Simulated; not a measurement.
# FeO, PBE: a self-consistent calculation at fixed positions

Program: an electronic-structure code (development build), plane waves with its own PAW datasets. The cell is a known structure type with other elements put in, at an estimated volume. It was generated, and needn't be a real material.

## Input

Lengths are in Å, energies in eV and positions fractional. Keys for the starting density, mixing and convergence are left out.

```yaml
crystal:
  lattice:
    - [0.0, 2.19382768, 2.19382768]
    - [2.19382768, 0.0, 2.19382768]
    - [2.19382768, 2.19382768, 0.0]
  atoms:
    - { symbol: Fe, position: [0.0, 0.0, 0.0], spin: 4.0 }
    - { symbol: O, position: [0.5, 0.5, 0.5] }
kpoints:
  mp_grid: { grid: [7, 7, 7], shift: [0.0, 0.0, 0.0] }
magnetization:
  spin_polarized: true
scf:
  occupations: { method: fermi_dirac, width: 0.0131 }
hamiltonian:
  pseudopotentials: { kind: paw }
  xc: pbe
basis:
  ecutwfc: 420
```

## Result

- Free energy: -5047.0879 eV per cell, -2523.5439 eV per atom (its zero depends on the PAW datasets)
- Energy extrapolated to zero smearing: -5047.0874 eV per cell
- Valence electrons: 22
- k-points at the start of the run: 20
- Spin: collinear
- Total spin moment of the cell: about 4.0 μB

Electrons near each atom are the smooth valence density's integral over a sphere (radii in Å: Fe 1.40, O 0.95). The spheres may overlap, only waves up to 11 Å⁻¹ are summed, and the values aren't ionic charges. The spin moments are the program's own, from other spheres that don't overlap.

| Atom | Electrons | Spin moment, μB |
|---|---|---|
| Fe 1 | 15.36 | 3.48 |
| O 2 | 5.65 | 0.31 |

Long-wave Fourier components of the smooth valence density, as its integral over the cell times exp(-iG·r), in electrons:

| h k l | d, Å | Re | Im |
|---|---|---|---|
| 0 0 1 | 2.533 | 6.29 | 0.00 |
| 0 1 0 | 2.533 | 6.29 | 0.00 |
| 1 0 0 | 2.533 | 6.29 | 0.00 |
| 1 1 1 | 2.533 | 6.29 | 0.00 |
| 0 1 1 | 2.194 | 12.5 | 0.00 |
| 1 0 1 | 2.194 | 12.5 | 0.00 |
| 1 1 0 | 2.194 | 12.5 | 0.00 |
| 0 1 -1 | 1.551 | 8.23 | 0.00 |
| 1 0 -1 | 1.551 | 8.23 | 0.00 |
| 1 1 2 | 1.551 | 8.23 | 0.00 |
| 1 2 1 | 1.551 | 8.23 | 0.00 |
| 1 -1 0 | 1.551 | 8.23 | 0.00 |
| 2 1 1 | 1.551 | 8.23 | 0.00 |
| 0 1 2 | 1.323 | 3.61 | 0.00 |

This state isn't known to be the ground state.
